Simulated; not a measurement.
# La2Al2Ni10, r2SCAN: a self-consistent calculation at fixed positions

Program: an electronic-structure code (development build), plane waves with its own PAW datasets. The cell is a known structure type with other elements put in, then strained and with its atoms displaced. It was generated, and needn't be a real material.

## Input

Lengths are in Å, energies in eV and positions fractional. Keys for the starting density, mixing and convergence are left out.

```yaml
crystal:
  lattice:
    - [4.807664, 0.071989, 0.032243]
    - [-2.341488, 4.016156, 0.003727]
    - [-2.317737, 1.36115, 9.266089]
  atoms:
    - { symbol: La, position: [0.012041, 0.016916, 0.004487] }
    - { symbol: La, position: [0.495737, 0.509047, 0.503486] }
    - { symbol: Al, position: [0.122167, 0.900586, 0.326944] }
    - { symbol: Al, position: [0.872582, 0.101412, 0.671484] }
    - { symbol: Ni, position: [0.293137, 0.641316, 0.015964] }
    - { symbol: Ni, position: [0.667364, 0.324425, 0.00144] }
    - { symbol: Ni, position: [0.211104, 0.777676, 0.593341] }
    - { symbol: Ni, position: [0.788318, 0.217169, 0.41327] }
    - { symbol: Ni, position: [0.54748, 0.435285, 0.211601] }
    - { symbol: Ni, position: [0.577247, 0.944257, 0.201644] }
    - { symbol: Ni, position: [0.088927, 0.450238, 0.191075] }
    - { symbol: Ni, position: [0.460207, 0.601478, 0.796034] }
    - { symbol: Ni, position: [0.918375, 0.526458, 0.795114] }
    - { symbol: Ni, position: [0.450451, 0.067136, 0.801138] }
kpoints:
  mp_grid: { grid: [4, 5, 2], shift: [0.0, 0.5, 0.0] }
magnetization:
  spin_polarized: false
scf:
  occupations: { method: fermi_dirac, width: 0.0159 }
  lower_state_search: "off"
hamiltonian:
  pseudopotentials: { kind: paw }
  xc: r2scan
basis:
  ecutwfc: 500
```

## Result

- Free energy: -72064.7085 eV per cell, -5147.4792 eV per atom (its zero depends on the PAW datasets)
- Energy extrapolated to zero smearing: -72064.7037 eV per cell
- Valence electrons: 208
- k-points at the start of the run: 22
- Spin: not polarised

Electrons near each atom are the smooth valence density's integral over a sphere (radii in Å: La 1.40, Al 1.40, Ni 1.38). The spheres may overlap, only waves up to 11 Å⁻¹ are summed, and the values aren't ionic charges.

| Atom | Electrons |
|---|---|
| La 1 | 8.63 |
| La 2 | 8.48 |
| Al 3 | 2.27 |
| Al 4 | 2.35 |
| Ni 5 | 18.64 |
| Ni 6 | 18.27 |
| Ni 7 | 17.95 |
| Ni 8 | 17.88 |
| Ni 9 | 18.27 |
| Ni 10 | 18.24 |
| Ni 11 | 18.64 |
| Ni 12 | 18.25 |
| Ni 13 | 18.19 |
| Ni 14 | 18.23 |

Long-wave Fourier components of the smooth valence density, as its integral over the cell times exp(-iG·r), in electrons:

| h k l | d, Å | Re | Im |
|---|---|---|---|
| 0 0 1 | 9.275 | 34.0 | -1.19 |
| 0 0 2 | 4.637 | -21.0 | -5.16 |
| 1 0 0 | 4.153 | -34.1 | 0.55 |
| 1 -1 -1 | 4.032 | -27.5 | 6.60 |
| 0 1 0 | 4.003 | -36.4 | -2.16 |
| 1 0 -1 | 3.993 | -32.0 | -2.32 |
| 1 -1 0 | 3.922 | -54.5 | 5.95 |
| 0 1 1 | 3.899 | -42.0 | -1.76 |
| 1 0 1 | 3.615 | 2.24 | -2.00 |
| 1 -1 -2 | 3.509 | -8.38 | -3.17 |
| 0 1 -1 | 3.486 | 5.23 | -3.60 |
| 1 0 -2 | 3.320 | 42.4 | -0.61 |
| 1 -1 1 | 3.300 | 22.8 | -3.18 |
| 0 1 2 | 3.290 | 29.5 | 0.37 |

This state isn't known to be the ground state.
